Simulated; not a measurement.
# Lu7Te2Au2, PBE: a self-consistent calculation at fixed positions

Program: an electronic-structure code (development build), plane waves with its own PAW datasets. The cell is a known structure type with other elements put in, then strained and with its atoms displaced. It was generated, and needn't be a real material.

## Input

Lengths are in Å, energies in eV and positions fractional. Keys for the starting density, mixing and convergence are left out.

```yaml
crystal:
  lattice:
    - [-2.272065, 7.785211, 4.69551]
    - [4.146433, -0.10084, -0.001369]
    - [1.877698, 7.862668, -4.982156]
  atoms:
    - { symbol: Lu, position: [0.0234, 0.035566, 0.957801] }
    - { symbol: Te, position: [0.24817, 0.76692, 0.721154] }
    - { symbol: Lu, position: [0.863582, 0.300644, 0.392576] }
    - { symbol: Lu, position: [0.641453, 0.186359, 0.108333] }
    - { symbol: Au, position: [0.72182, 0.925352, 0.843759] }
    - { symbol: Au, position: [0.168841, 0.880711, 0.272224] }
    - { symbol: Lu, position: [0.332177, 0.677112, 0.022353] }
    - { symbol: Lu, position: [0.929409, 0.64012, 0.713789] }
    - { symbol: Lu, position: [0.308813, 0.471136, 0.46316] }
    - { symbol: Lu, position: [0.5462, 0.386584, 0.715322] }
    - { symbol: Te, position: [0.676559, 0.646638, 0.341182] }
kpoints:
  mp_grid: { grid: [3, 5, 2], shift: [0.0, 0.0, 0.5] }
magnetization:
  spin_polarized: false
scf:
  occupations: { method: cold, width: 0.1448 }
  lower_state_search: "off"
hamiltonian:
  pseudopotentials: { kind: paw }
  xc: pbe
basis:
  ecutwfc: 420
```

## Result

- Free energy: -143390.9475 eV per cell, -13035.5407 eV per atom (its zero depends on the PAW datasets)
- Energy extrapolated to zero smearing: -143390.9467 eV per cell
- Valence electrons: 245
- k-points at the start of the run: 15
- Spin: not polarised

Electrons near each atom are the smooth valence density's integral over a sphere (radii in Å: Lu 1.40, Te 1.40, Au 1.40). The spheres may overlap, only waves up to 11 Å⁻¹ are summed, and the values aren't ionic charges.

| Atom | Electrons |
|---|---|
| Lu 1 | 22.74 |
| Te 2 | 14.29 |
| Lu 3 | 22.84 |
| Lu 4 | 22.76 |
| Au 5 | 17.99 |
| Au 6 | 17.81 |
| Lu 7 | 22.79 |
| Lu 8 | 22.97 |
| Lu 9 | 22.77 |
| Lu 10 | 22.79 |
| Te 11 | 14.35 |

Long-wave Fourier components of the smooth valence density, as its integral over the cell times exp(-iG·r), in electrons:

| h k l | d, Å | Re | Im |
|---|---|---|---|
| 0 0 1 | 8.362 | 9.42 | 13.1 |
| 1 0 0 | 8.092 | 1.67 | 7.44 |
| 1 0 1 | 7.813 | -8.86 | 4.25 |
| 1 0 -1 | 4.836 | 1.76 | -0.76 |
| 1 0 2 | 4.658 | -14.4 | 0.82 |
| 2 0 1 | 4.517 | 1.49 | 4.11 |
| 0 0 2 | 4.181 | -8.87 | 20.5 |
| 1 -1 0 | 4.054 | -12.0 | -2.92 |
| 2 0 0 | 4.046 | -23.4 | 2.54 |
| 0 1 1 | 3.956 | 32.9 | 1.94 |
| 2 0 2 | 3.906 | -25.8 | 15.0 |
| 1 -1 -1 | 3.811 | -21.0 | -9.46 |
| 0 1 0 | 3.805 | -17.2 | 11.6 |
| 1 -1 1 | 3.505 | 11.0 | 27.7 |

This state isn't known to be the ground state.
